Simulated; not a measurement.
# Cu3Si4Ce4, PBE: a self-consistent calculation at fixed positions

Program: an electronic-structure code (development build), plane waves with its own PAW datasets. The cell is a crystal's, with a point defect. It was generated, and needn't be a real material.

## Input

Lengths are in Å, energies in eV and positions fractional. Keys for the starting density, mixing and convergence are left out.

```yaml
crystal:
  lattice:
    - [6.114464, 3.528499, 0.003727]
    - [-2.035071, 3.523158, -0.00638]
    - [4.084295, -0.005719, 7.65966]
  atoms:
    - { symbol: Cu, position: [0.768946, 0.849672, 0.793875] }
    - { symbol: Cu, position: [0.192307, 0.118474, 0.270242] }
    - { symbol: Cu, position: [0.729565, 0.634447, 0.262043] }
    - { symbol: Si, position: [0.015326, 0.621467, 0.271852] }
    - { symbol: Si, position: [0.556316, 0.111596, 0.255383] }
    - { symbol: Si, position: [0.473928, 0.850685, 0.747603] }
    - { symbol: Si, position: [0.946024, 0.359796, 0.749032] }
    - { symbol: Ce, position: [0.997224, 0.015909, 0.012475] }
    - { symbol: Ce, position: [0.47611, 0.517457, 0.01342] }
    - { symbol: Ce, position: [0.281364, 0.749982, 0.453892] }
    - { symbol: Ce, position: [0.761596, 0.243727, 0.50397] }
kpoints:
  mp_grid: { grid: [3, 5, 3], shift: [0.0, 0.0, 0.0] }
magnetization:
  spin_polarized: false
scf:
  occupations: { method: fermi_dirac, width: 0.0778 }
  lower_state_search: "off"
hamiltonian:
  pseudopotentials: { kind: paw }
  xc: pbe
basis:
  ecutwfc: 420
```

## Result

- Free energy: -48724.6027 eV per cell, -4429.5093 eV per atom (its zero depends on the PAW datasets)
- Energy extrapolated to zero smearing: -48724.3858 eV per cell
- Valence electrons: 121
- k-points at the start of the run: 23
- Spin: not polarised

Electrons near each atom are the smooth valence density's integral over a sphere (radii in Å: Cu 1.40, Si 1.40, Ce 1.40). The spheres may overlap, only waves up to 11 Å⁻¹ are summed, and the values aren't ionic charges.

| Atom | Electrons |
|---|---|
| Cu 1 | 18.96 |
| Cu 2 | 18.96 |
| Cu 3 | 19.15 |
| Si 4 | 3.99 |
| Si 5 | 3.66 |
| Si 6 | 3.33 |
| Si 7 | 3.42 |
| Ce 8 | 9.35 |
| Ce 9 | 9.40 |
| Ce 10 | 9.46 |
| Ce 11 | 9.44 |

Long-wave Fourier components of the smooth valence density, as its integral over the cell times exp(-iG·r), in electrons:

| h k l | d, Å | Re | Im |
|---|---|---|---|
| 0 0 1 | 7.655 | 0.95 | -22.8 |
| 1 0 1 | 6.413 | -17.8 | 2.13 |
| 1 0 0 | 6.408 | 5.11 | 18.9 |
| 1 0 2 | 4.138 | -8.80 | -13.7 |
| 1 0 -1 | 4.134 | 17.3 | 5.46 |
| 0 1 -1 | 3.935 | 11.0 | -3.57 |
| 0 1 0 | 3.929 | 10.8 | 14.4 |
| 0 0 2 | 3.827 | -27.9 | 16.6 |
| 2 0 1 | 3.530 | 0.59 | 14.0 |
| 1 -1 1 | 3.526 | -2.20 | -8.42 |
| 1 1 0 | 3.525 | -7.59 | -17.5 |
| 2 0 2 | 3.207 | 34.5 | -1.97 |
| 1 -1 2 | 3.206 | -32.1 | 19.2 |
| 1 1 -1 | 3.204 | 29.4 | 3.05 |

This state isn't known to be the ground state.
